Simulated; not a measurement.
# Sn4Lu4Pd, r2SCAN: a self-consistent calculation at fixed positions

Program: an electronic-structure code (development build), plane waves with its own PAW datasets. The system is an isolated atom, molecule or cluster in a periodic box.

## Input

Lengths are in Å, energies in eV and positions fractional. Keys for the starting density, mixing and convergence are left out.

```yaml
crystal:
  lattice:
    - [15.724842, 0.0, 0.0]
    - [0.0, 15.6902, 0.0]
    - [0.0, 0.0, 15.792333]
  atoms:
    - { symbol: Sn, position: [0.426953209, 0.4569694, 0.34991796] }
    - { symbol: Sn, position: [0.532737556, 0.352195686, 0.592246792] }
    - { symbol: Sn, position: [0.648580198, 0.578533613, 0.467475446] }
    - { symbol: Sn, position: [0.395540648, 0.603143806, 0.58935599] }
    - { symbol: Lu, position: [0.604671286, 0.389425819, 0.41379489] }
    - { symbol: Pd, position: [0.499867915, 0.495977738, 0.502479077] }
    - { symbol: Lu, position: [0.351419802, 0.417514258, 0.531907711] }
    - { symbol: Lu, position: [0.469557963, 0.647804314, 0.406991951] }
    - { symbol: Lu, position: [0.573004692, 0.539476843, 0.65008204] }
kpoints:
  mp_grid: { grid: [1, 1, 1], shift: [0.0, 0.0, 0.0] }
magnetization:
  spin_polarized: false
scf:
  occupations: { method: fermi_dirac }
  lower_state_search: "off"
hamiltonian:
  pseudopotentials: { kind: paw }
  xc: r2scan
basis:
  ecutwfc: 500
```

## Result

- Free energy: -90105.1774 eV per cell, -10011.6864 eV per atom (its zero depends on the PAW datasets)
- Energy extrapolated to zero smearing: -90104.7756 eV per cell
- Valence electrons: 174
- k-points at the start of the run: 1
- Spin: not polarised

Electrons near each atom are the smooth valence density's integral over a sphere (radii in Å: Sn 1.40, Lu 1.40, Pd 1.40). The spheres may overlap, only waves up to 11 Å⁻¹ are summed, and the values aren't ionic charges.

| Atom | Electrons |
|---|---|
| Sn 1 | 12.23 |
| Sn 2 | 12.25 |
| Sn 3 | 12.23 |
| Sn 4 | 12.25 |
| Lu 5 | 22.75 |
| Pd 6 | 17.67 |
| Lu 7 | 22.76 |
| Lu 8 | 22.70 |
| Lu 9 | 22.76 |

Long-wave Fourier components of the smooth valence density, as its integral over the cell times exp(-iG·r), in electrons:

| h k l | d, Å | Re | Im |
|---|---|---|---|
| 0 0 1 | 15.792 | -142 | -0.13 |
| 1 0 0 | 15.725 | -142 | 0.76 |
| 0 1 0 | 15.690 | -141 | -2.43 |
| 1 0 1 | 11.143 | 116 | 1.90 |
| 1 0 -1 | 11.143 | 115 | 0.67 |
| 0 1 1 | 11.131 | 115 | 0.77 |
| 0 1 -1 | 11.131 | 114 | 6.36 |
| 1 1 0 | 11.107 | 116 | -1.50 |
| 1 -1 0 | 11.107 | 113 | -0.18 |
| 1 1 1 | 9.085 | -93.2 | -3.73 |
| 1 1 -1 | 9.085 | -91.3 | 0.37 |
| 1 -1 1 | 9.085 | -89.1 | 5.83 |
| 1 -1 -1 | 9.085 | -94.1 | -6.84 |
| 0 0 2 | 7.896 | 69.7 | 3.73 |

This state isn't known to be the ground state.
